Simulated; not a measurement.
# CCs2, PBE: a self-consistent calculation at fixed positions

Program: an electronic-structure code (development build), plane waves with its own PAW datasets. The cell is a known structure type with other elements put in, then strained and with its atoms displaced. It was generated, and needn't be a real material.

## Input

Lengths are in Å, energies in eV and positions fractional. Keys for the starting density, mixing and convergence are left out.

```yaml
crystal:
  lattice:
    - [2.18028, 3.720324, -0.03439]
    - [-2.166561, 3.712403, 0.010998]
    - [-0.079551, -2.499886, 7.129917]
  atoms:
    - { symbol: C, position: [0.044749, 0.997621, 0.032361] }
    - { symbol: Cs, position: [0.307156, 0.265255, 0.774988] }
    - { symbol: Cs, position: [0.732972, 0.750622, 0.204669] }
kpoints:
  mp_grid: { grid: [5, 5, 3], shift: [0.5, 0.0, 0.0] }
magnetization:
  spin_polarized: false
scf:
  occupations: { method: fermi_dirac }
  lower_state_search: "off"
hamiltonian:
  pseudopotentials: { kind: paw }
  xc: pbe
basis:
  ecutwfc: 420
```

## Result

- Free energy: -11587.2879 eV per cell, -3862.4293 eV per atom (its zero depends on the PAW datasets)
- Energy extrapolated to zero smearing: -11587.1873 eV per cell
- Valence electrons: 22
- k-points at the start of the run: 38
- Spin: not polarised

Electrons near each atom are the smooth valence density's integral over a sphere (radii in Å: C 1.06, Cs 1.40). The spheres may overlap, only waves up to 11 Å⁻¹ are summed, and the values aren't ionic charges.

| Atom | Electrons |
|---|---|
| C 1 | 3.29 |
| Cs 2 | 6.70 |
| Cs 3 | 6.74 |

Long-wave Fourier components of the smooth valence density, as its integral over the cell times exp(-iG·r), in electrons:

| h k l | d, Å | Re | Im |
|---|---|---|---|
| 0 0 1 | 7.121 | 6.99 | -0.65 |
| 0 1 0 | 3.699 | 2.59 | 0.07 |
| 1 0 0 | 3.688 | 0.98 | -0.61 |
| 1 1 -1 | 3.665 | 3.44 | -0.30 |
| 1 0 -1 | 3.568 | -5.06 | 1.29 |
| 0 0 2 | 3.560 | -4.73 | -2.01 |
| 0 1 -1 | 3.518 | -4.98 | 1.47 |
| 1 1 0 | 3.503 | -4.73 | 0.59 |
| 0 1 1 | 3.088 | 8.49 | -0.34 |
| 1 1 -2 | 3.059 | 8.22 | -1.52 |
| 1 0 1 | 3.043 | 7.72 | -1.48 |
| 1 0 -2 | 2.852 | 1.15 | 0.51 |
| 0 1 -2 | 2.796 | 0.12 | 1.19 |
| 1 1 1 | 2.795 | -0.42 | -0.70 |

This state isn't known to be the ground state.
